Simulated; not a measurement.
# S4Eu2, PBE: a self-consistent calculation at fixed positions

Program: an electronic-structure code (development build), plane waves with its own PAW datasets. The cell is disordered. It was generated, and needn't be a real material.

## Input

Lengths are in Å, energies in eV and positions fractional. Keys for the starting density, mixing and convergence are left out.

```yaml
crystal:
  lattice:
    - [5.372975, -0.470221, -0.150412]
    - [0.967419, 5.325879, 0.766047]
    - [0.667547, -1.23739, 5.225879]
  atoms:
    - { symbol: S, position: [0.582839, 0.202453, 0.147783] }
    - { symbol: S, position: [0.398326, 0.668673, 0.187077] }
    - { symbol: Eu, position: [0.886761, 0.570725, 0.411844] }
    - { symbol: Eu, position: [0.13188, 0.180865, 0.854085] }
    - { symbol: S, position: [0.764046, 0.793706, 0.93818] }
    - { symbol: S, position: [0.383437, 0.662935, 0.7315] }
kpoints:
  mp_grid: { grid: [4, 4, 4], shift: [0.5, 0.0, 0.0] }
magnetization:
  spin_polarized: false
scf:
  occupations: { method: fermi_dirac }
  lower_state_search: "off"
hamiltonian:
  pseudopotentials: { kind: paw }
  xc: pbe
basis:
  ecutwfc: 420
```

## Result

- Free energy: -21131.3141 eV per cell, -3521.8857 eV per atom (its zero depends on the PAW datasets)
- Energy extrapolated to zero smearing: -21130.4474 eV per cell
- Valence electrons: 58
- k-points at the start of the run: 32
- Spin: not polarised

Electrons near each atom are the smooth valence density's integral over a sphere (radii in Å: S 1.32, Eu 1.40). The spheres may overlap, only waves up to 11 Å⁻¹ are summed, and the values aren't ionic charges.

| Atom | Electrons |
|---|---|
| S 1 | 5.14 |
| S 2 | 5.19 |
| Eu 3 | 14.70 |
| Eu 4 | 14.66 |
| S 5 | 5.28 |
| S 6 | 5.20 |

Long-wave Fourier components of the smooth valence density, as its integral over the cell times exp(-iG·r), in electrons:

| h k l | d, Å | Re | Im |
|---|---|---|---|
| 0 1 0 | 5.430 | -8.77 | 1.66 |
| 0 0 1 | 5.359 | 5.09 | 2.04 |
| 1 0 0 | 5.335 | 8.72 | -0.08 |
| 1 0 1 | 4.036 | 6.48 | -3.38 |
| 1 1 0 | 4.002 | -11.6 | -11.5 |
| 0 1 -1 | 3.969 | 6.60 | -17.6 |
| 0 1 1 | 3.676 | 19.1 | -0.12 |
| 1 -1 0 | 3.635 | 5.82 | -2.01 |
| 1 0 -1 | 3.569 | -15.2 | -11.4 |
| 1 1 1 | 3.262 | 12.3 | -0.22 |
| 1 -1 1 | 3.216 | 1.36 | 22.4 |
| 1 1 -1 | 3.154 | -2.96 | -1.99 |
| 1 -1 -1 | 2.836 | 17.8 | -2.35 |
| 0 2 0 | 2.715 | -5.76 | -17.3 |

This state isn't known to be the ground state.
